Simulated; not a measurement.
# KOsF3, a composed functional: a self-consistent calculation at fixed positions

Program: an electronic-structure code (development build), plane waves with its own PAW datasets. The cell is a known structure type with other elements put in, then strained and with its atoms displaced. It was generated, and needn't be a real material.

## Input

Lengths are in Å, energies in eV and positions fractional. Keys for the starting density, mixing and convergence are left out.

```yaml
crystal:
  lattice:
    - [3.937446, 0.013876, -0.007738]
    - [0.013876, 3.995242, 0.007523]
    - [-0.007738, 0.007523, 3.994365]
  atoms:
    - { symbol: K, position: [0.533308, 0.556436, 0.471676] }
    - { symbol: Os, position: [0.005007, 0.015343, 0.99991], spin: 2.0 }
    - { symbol: F, position: [0.499832, 0.987892, 0.991505] }
    - { symbol: F, position: [0.031506, 0.508605, 0.985914] }
    - { symbol: F, position: [0.024988, 0.050191, 0.603802] }
kpoints:
  mp_grid: { grid: [3, 3, 3], shift: [0, 0, 0] }
magnetization:
  spin_polarized: true
scf:
  occupations: { method: fermi_dirac, width: 0.0892 }
hamiltonian:
  pseudopotentials: { kind: paw }
  xc:
    exchange: pbe
    correlation: pbe
    exx: [{ coeff: 0.285, omega: 0.886 }, { coeff: 0.115 }]
basis:
  ecutwfc: 420
```

## Result

The hybrid ran on the mesh above. Its free energy and density were then corrected to a 5×5×5 mesh, by adding the change that a PBE run showed between the two meshes.

- Free energy: -15341.7967 eV per cell, -3068.3593 eV per atom (its zero depends on the PAW datasets)
- Valence electrons: 46
- k-points at the start of the run: 14
- Spin: collinear, with every site's spin moment under 0.01 μB

Electrons near each atom are the smooth valence density's integral over a sphere (radii in Å: K 1.40, Os 1.40, F 0.96). The spheres may overlap, only waves up to 11 Å⁻¹ are summed, and the values aren't ionic charges.

| Atom | Electrons |
|---|---|
| K 1 | 7.89 |
| Os 2 | 16.58 |
| F 3 | 6.88 |
| F 4 | 6.85 |
| F 5 | 7.20 |

Long-wave Fourier components of the smooth valence density, as its integral over the cell times exp(-iG·r), in electrons:

| h k l | d, Å | Re | Im |
|---|---|---|---|
| 0 1 0 | 3.995 | 11.3 | -0.03 |
| 0 0 1 | 3.994 | 12.6 | 3.34 |
| 1 0 0 | 3.937 | 11.2 | -1.21 |
| 0 1 1 | 2.830 | 10.2 | 3.18 |
| 0 1 -1 | 2.819 | 7.75 | -4.04 |
| 1 1 0 | 2.814 | 6.85 | -5.14 |
| 1 0 -1 | 2.810 | 8.10 | -5.72 |
| 1 0 1 | 2.799 | 9.55 | 2.51 |
| 1 -1 0 | 2.795 | 7.89 | 3.25 |
| 1 1 -1 | 2.301 | -9.48 | 2.28 |
| 1 1 1 | 2.300 | -7.89 | 4.87 |
| 1 -1 -1 | 2.296 | -9.21 | -1.13 |
| 1 -1 1 | 2.284 | -10.0 | 1.80 |
| 0 2 0 | 1.998 | 18.4 | -5.07 |

This state isn't known to be the ground state.
